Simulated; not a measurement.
# BH2, PBE: a self-consistent calculation at fixed positions

Program: an electronic-structure code (development build), plane waves with its own PAW datasets. The system is an isolated atom, molecule or cluster in a periodic box.

## Input

Lengths are in Å, energies in eV and positions fractional. Keys for the starting density, mixing and convergence are left out.

```yaml
crystal:
  lattice:
    - [8.954307, 0.0, 0.0]
    - [0.0, 8.278968, 0.0]
    - [0.0, 0.0, 9.733517]
  atoms:
    - { symbol: B, position: [0.467528703, 0.520727935, 0.514993087], spin: 1.0 }
    - { symbol: H, position: [0.518590042, 0.521321589, 0.401216686], spin: 0.0 }
    - { symbol: H, position: [0.532471297, 0.478678411, 0.598783314], spin: 0.0 }
kpoints:
  mp_grid: { grid: [1, 1, 1], shift: [0.0, 0.0, 0.0] }
magnetization:
  spin_polarized: true
scf:
  occupations: { method: gaussian, width: 0.0451 }
hamiltonian:
  pseudopotentials: { kind: paw }
  xc: pbe
basis:
  ecutwfc: 420
```

## Result

- Free energy: -183.9992 eV per cell, -61.3331 eV per atom (its zero depends on the PAW datasets)
- Energy extrapolated to zero smearing: -183.9992 eV per cell
- Valence electrons: 5
- k-points at the start of the run: 1
- Spin: collinear
- Total spin moment of the cell: about 1.0 μB

Electrons near each atom are the smooth valence density's integral over a sphere (radii in Å: B 1.15, H 0.66). The spheres may overlap, only waves up to 11 Å⁻¹ are summed, and the values aren't ionic charges. The spin moments are the program's own, from other spheres that don't overlap.

| Atom | Electrons | Spin moment, μB |
|---|---|---|
| B 1 | 2.87 | 0.07 |
| H 2 | 0.78 | 0.01 |
| H 3 | 0.91 | 0.01 |

Long-wave Fourier components of the smooth valence density, as its integral over the cell times exp(-iG·r), in electrons:

| h k l | d, Å | Re | Im |
|---|---|---|---|
| 0 0 1 | 9.733 | -4.29 | 0.25 |
| 1 0 0 | 8.954 | -4.49 | -0.29 |
| 0 1 0 | 8.279 | -4.57 | 0.37 |
| 1 0 1 | 6.590 | 3.87 | 0.08 |
| 1 0 -1 | 6.590 | 3.84 | 0.50 |
| 0 1 1 | 6.306 | 4.05 | -0.57 |
| 0 1 -1 | 6.306 | 3.79 | -0.11 |
| 1 1 0 | 6.079 | 4.28 | -0.08 |
| 1 -1 0 | 6.079 | 3.98 | 0.54 |
| 1 1 1 | 5.156 | -3.81 | 0.28 |
| 1 1 -1 | 5.156 | -3.54 | -0.18 |
| 1 -1 1 | 5.156 | -3.29 | -0.35 |
| 1 -1 -1 | 5.156 | -3.53 | -0.69 |
| 0 0 2 | 4.867 | 2.61 | -0.38 |

This state isn't known to be the ground state.
